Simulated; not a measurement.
# SeSi, a composed functional: a self-consistent calculation at fixed positions

Program: an electronic-structure code (development build), plane waves with its own PAW datasets. The system is an isolated atom, molecule or cluster in a periodic box.

## Input

Lengths are in Å, energies in eV and positions fractional. Keys for the starting density, mixing and convergence are left out.

```yaml
crystal:
  lattice:
    - [12.582152, 0.0, 0.0]
    - [0.0, 12.582152, 0.0]
    - [0.0, 0.0, 12.582152]
  atoms:
    - { symbol: Se, position: [0.5, 0.5, 0.412509623], spin: 2.0 }
    - { symbol: Si, position: [0.5, 0.5, 0.587490377], spin: 0.0 }
kpoints:
  mp_grid: { grid: [1, 1, 1], shift: [0, 0, 0] }
magnetization:
  spin_polarized: true
scf:
  occupations: { method: fermi_dirac }
hamiltonian:
  pseudopotentials: { kind: paw }
  xc: { preset: r2scan0, exx: 0.319 }
basis:
  ecutwfc: 500
```

## Result

- Free energy: -6114.1765 eV per cell, -3057.0883 eV per atom (its zero depends on the PAW datasets)
- Energy extrapolated to zero smearing: -6114.1765 eV per cell
- Valence electrons: 20
- k-points at the start of the run: 1
- Spin: collinear, with every site's spin moment under 0.01 μB

Electrons near each atom are the smooth valence density's integral over a sphere (radii in Å: Se 1.40, Si 1.40). The spheres may overlap, only waves up to 11 Å⁻¹ are summed, and the values aren't ionic charges.

| Atom | Electrons |
|---|---|
| Se 1 | 14.94 |
| Si 2 | 2.87 |

Long-wave Fourier components of the smooth valence density, as its integral over the cell times exp(-iG·r), in electrons:

| h k l | d, Å | Re | Im |
|---|---|---|---|
| 0 0 1 | 12.582 | -16.5 | -6.42 |
| 0 1 0 | 12.582 | -19.3 | 0.00 |
| 1 0 0 | 12.582 | -19.3 | 0.00 |
| 0 1 1 | 8.897 | 15.9 | 6.32 |
| 0 1 -1 | 8.897 | 15.9 | -6.32 |
| 1 0 1 | 8.897 | 15.9 | 6.32 |
| 1 0 -1 | 8.897 | 15.9 | -6.32 |
| 1 1 0 | 8.897 | 18.6 | 0.00 |
| 1 -1 0 | 8.897 | 18.6 | 0.00 |
| 1 1 1 | 7.264 | -15.3 | -6.21 |
| 1 1 -1 | 7.264 | -15.3 | 6.21 |
| 1 -1 1 | 7.264 | -15.3 | -6.21 |
| 1 -1 -1 | 7.264 | -15.3 | 6.21 |
| 0 0 2 | 6.291 | 7.99 | 10.6 |

This state isn't known to be the ground state.
